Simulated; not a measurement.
# LaSn2O4I, a composed functional: a self-consistent calculation at fixed positions

Program: an electronic-structure code (development build), plane waves with its own PAW datasets. The cell is a known structure type with other elements put in, at an estimated volume. It was generated, and needn't be a real material.

## Input

Lengths are in Å, energies in eV and positions fractional. Keys for the starting density, mixing and convergence are left out.

```yaml
crystal:
  lattice:
    - [3.888385, 0.0, 0.0]
    - [0.0, 3.888385, 0.0]
    - [0.0, 0.0, 9.384216]
  atoms:
    - { symbol: La, position: [0.0, 0.0, 0.0] }
    - { symbol: Sn, position: [0.5, 0.5, 0.7344] }
    - { symbol: Sn, position: [0.5, 0.5, 0.2656] }
    - { symbol: O, position: [0.5, 0.0, 0.847] }
    - { symbol: O, position: [0.0, 0.5, 0.847] }
    - { symbol: O, position: [0.5, 0.0, 0.153] }
    - { symbol: O, position: [0.0, 0.5, 0.153] }
    - { symbol: I, position: [0.0, 0.0, 0.5] }
kpoints:
  mp_grid: { grid: [3, 3, 1], shift: [0, 0, 0] }
magnetization:
  spin_polarized: false
scf:
  occupations: { method: fermi_dirac }
hamiltonian:
  pseudopotentials: { kind: paw }
  xc: { exchange: pbesol, correlation: pbesol, exx: { coeff: 0.177 } }
basis:
  ecutwfc: 420
```

## Result

The hybrid ran on the mesh above. Its free energy and density were then corrected to a 5×5×2 mesh, by adding the change that a PBEsol run showed between the two meshes.

- Free energy: -27818.7596 eV per cell, -3477.3450 eV per atom (its zero depends on the PAW datasets)
- Valence electrons: 80
- k-points at the start of the run: 3
- Spin: not polarised

Electrons near each atom are the smooth valence density's integral over a sphere (radii in Å: La 1.40, Sn 1.40, O 0.95, I 1.40). The spheres may overlap, only waves up to 11 Å⁻¹ are summed, and the values aren't ionic charges.

| Atom | Electrons |
|---|---|
| La 1 | 8.35 |
| Sn 2 | 12.10 |
| Sn 3 | 12.10 |
| O 4 | 5.68 |
| O 5 | 5.68 |
| O 6 | 5.68 |
| O 7 | 5.68 |
| I 8 | 15.01 |

Long-wave Fourier components of the smooth valence density, as its integral over the cell times exp(-iG·r), in electrons:

| h k l | d, Å | Re | Im |
|---|---|---|---|
| 0 0 1 | 9.384 | 4.64 | 0.00 |
| 0 0 2 | 4.692 | -8.10 | 0.00 |
| 0 1 0 | 3.888 | -1.24 | 0.00 |
| 1 0 0 | 3.888 | -1.24 | 0.00 |
| 0 1 1 | 3.592 | -4.29 | 0.00 |
| 0 1 -1 | 3.592 | -4.29 | 0.00 |
| 1 0 1 | 3.592 | -4.29 | 0.00 |
| 1 0 -1 | 3.592 | -4.29 | 0.00 |
| 0 0 3 | 3.128 | -19.2 | 0.00 |
| 0 1 2 | 2.994 | 29.9 | 0.00 |
| 0 1 -2 | 2.994 | 29.9 | 0.00 |
| 1 0 2 | 2.994 | 29.9 | 0.00 |
| 1 0 -2 | 2.994 | 29.9 | 0.00 |
| 1 1 0 | 2.749 | 10.7 | 0.00 |

This state isn't known to be the ground state.
